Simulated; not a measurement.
# F12Cr2Hg2, r2SCAN: a self-consistent calculation at fixed positions

Program: an electronic-structure code (development build), plane waves with its own PAW datasets. The cell is a slab in vacuum. It was generated, and needn't be a real material.

## Input

Lengths are in Å, energies in eV and positions fractional. Keys for the starting density, mixing and convergence are left out.

```yaml
crystal:
  lattice:
    - [5.443955, 0.0, 0.0]
    - [-2.313643, -4.4568, 0.0]
    - [0.0, 0.0, 24.74660175]
  atoms:
    - { symbol: F, position: [0.646637, 0.83261, 0.42459282] }
    - { symbol: F, position: [0.377762, 0.184526, 0.59205554] }
    - { symbol: F, position: [0.722964, 0.319728, 0.36915428] }
    - { symbol: F, position: [0.469746, 0.69887, 0.5379825] }
    - { symbol: F, position: [0.533034, 0.273225, 0.486266] }
    - { symbol: F, position: [0.280899, 0.626855, 0.6565185] }
    - { symbol: F, position: [0.201708, 0.408673, 0.34348151] }
    - { symbol: F, position: [0.935283, 0.784405, 0.51229992] }
    - { symbol: F, position: [0.110427, 0.899841, 0.39484736] }
    - { symbol: F, position: [0.848482, 0.268241, 0.5634887] }
    - { symbol: F, position: [0.031964, 0.318581, 0.44601795] }
    - { symbol: F, position: [0.771952, 0.688419, 0.61606257] }
    - { symbol: Cr, position: [0.923839, 0.125648, 0.38129043] }
    - { symbol: Cr, position: [0.651856, 0.469115, 0.55124407] }
    - { symbol: Hg, position: [0.284763, 0.790057, 0.46893455] }
    - { symbol: Hg, position: [0.026749, 0.163854, 0.63627339] }
kpoints:
  mp_grid: { grid: [4, 4, 1], shift: [0.5, 0.0, 0.0] }
magnetization:
  spin_polarized: false
scf:
  occupations: { method: gaussian, width: 0.0882 }
  lower_state_search: "off"
hamiltonian:
  pseudopotentials: { kind: paw }
  xc: r2scan
efield:
  axis: 3
  dipole_correction: true
  amplitude: 0.141
basis:
  ecutwfc: 500
```

## Result

- Free energy: -44133.7848 eV per cell, -2758.3616 eV per atom (its zero depends on the PAW datasets)
- Energy extrapolated to zero smearing: -44133.7051 eV per cell
- Valence electrons: 152
- k-points at the start of the run: 8
- Spin: not polarised

Electrons near each atom are the smooth valence density's integral over a sphere (radii in Å: F 0.96, Cr 1.40, Hg 1.40). The spheres may overlap, only waves up to 11 Å⁻¹ are summed, and the values aren't ionic charges.

| Atom | Electrons |
|---|---|
| F 1 | 6.73 |
| F 2 | 6.75 |
| F 3 | 6.68 |
| F 4 | 6.74 |
| F 5 | 6.73 |
| F 6 | 6.62 |
| F 7 | 6.68 |
| F 8 | 6.73 |
| F 9 | 6.71 |
| F 10 | 6.74 |
| F 11 | 6.73 |
| F 12 | 6.71 |
| Cr 13 | 14.66 |
| Cr 14 | 14.89 |
| Hg 15 | 18.51 |
| Hg 16 | 18.38 |

Long-wave Fourier components of the smooth valence density, as its integral over the cell times exp(-iG·r), in electrons:

| h k l | d, Å | Re | Im |
|---|---|---|---|
| 0 0 1 | 24.747 | -125 | 3.94 |
| 0 0 2 | 12.373 | 60.4 | -4.05 |
| 0 0 3 | 8.249 | 1.86 | 0.13 |
| 0 0 4 | 6.187 | -30.3 | 4.27 |
| 0 0 5 | 4.949 | 20.8 | -5.19 |
| 1 0 0 | 4.832 | 16.1 | -0.86 |
| 1 0 1 | 4.742 | -7.64 | -3.64 |
| 1 0 -1 | 4.742 | -7.97 | 1.08 |
| 1 0 2 | 4.501 | -7.75 | 10.2 |
| 1 0 -2 | 4.501 | -14.3 | -1.43 |
| 0 1 0 | 4.457 | -0.28 | -9.56 |
| 1 -1 0 | 4.455 | 3.94 | 14.1 |
| 0 1 1 | 4.386 | -0.13 | -2.06 |
| 0 1 -1 | 4.386 | 0.67 | 8.07 |

This state isn't known to be the ground state.
